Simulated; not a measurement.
# TbRh, r2SCAN: a self-consistent calculation at fixed positions

Program: an electronic-structure code (development build), plane waves with its own PAW datasets. The cell is a known structure type with other elements put in, at an estimated volume. It was generated, and needn't be a real material.

## Input

Lengths are in Å, energies in eV and positions fractional. Keys for the starting density, mixing and convergence are left out.

```yaml
crystal:
  lattice:
    - [3.409776, 0.0, 0.0]
    - [0.0, 3.409776, 0.0]
    - [0.0, 0.0, 3.409776]
  atoms:
    - { symbol: Tb, position: [0.5, 0.5, 0.5] }
    - { symbol: Rh, position: [0.0, 0.0, 0.0] }
kpoints:
  mp_grid: { grid: [5, 5, 5], shift: [0.5, 0.5, 0.5] }
magnetization:
  spin_polarized: false
scf:
  occupations: { method: fermi_dirac, width: 0.0869 }
  lower_state_search: "off"
hamiltonian:
  pseudopotentials: { kind: paw }
  xc: r2scan
basis:
  ecutwfc: 500
```

## Result

- Free energy: -16367.5818 eV per cell, -8183.7909 eV per atom (its zero depends on the PAW datasets)
- Energy extrapolated to zero smearing: -16367.5302 eV per cell
- Valence electrons: 36
- k-points at the start of the run: 10
- Spin: not polarised

Electrons near each atom are the smooth valence density's integral over a sphere (radii in Å: Tb 1.40, Rh 1.40). The spheres may overlap, only waves up to 11 Å⁻¹ are summed, and the values aren't ionic charges.

| Atom | Electrons |
|---|---|
| Tb 1 | 16.96 |
| Rh 2 | 16.26 |

Long-wave Fourier components of the smooth valence density, as its integral over the cell times exp(-iG·r), in electrons:

| h k l | d, Å | Re | Im |
|---|---|---|---|
| 0 0 1 | 3.410 | -0.83 | 0.00 |
| 0 1 0 | 3.410 | -0.83 | 0.00 |
| 1 0 0 | 3.410 | -0.83 | 0.00 |
| 0 1 1 | 2.411 | 18.1 | 0.00 |
| 0 1 -1 | 2.411 | 18.1 | 0.00 |
| 1 0 1 | 2.411 | 18.1 | 0.00 |
| 1 0 -1 | 2.411 | 18.1 | 0.00 |
| 1 1 0 | 2.411 | 18.1 | 0.00 |
| 1 -1 0 | 2.411 | 18.1 | 0.00 |
| 1 1 1 | 1.969 | -1.07 | 0.00 |
| 1 1 -1 | 1.969 | -1.07 | 0.00 |
| 1 -1 1 | 1.969 | -1.07 | 0.00 |
| 1 -1 -1 | 1.969 | -1.07 | 0.00 |
| 0 0 2 | 1.705 | 11.0 | 0.00 |

A later search on this cell and these settings reached a state 216 meV per atom lower, so the state above isn't the ground state.
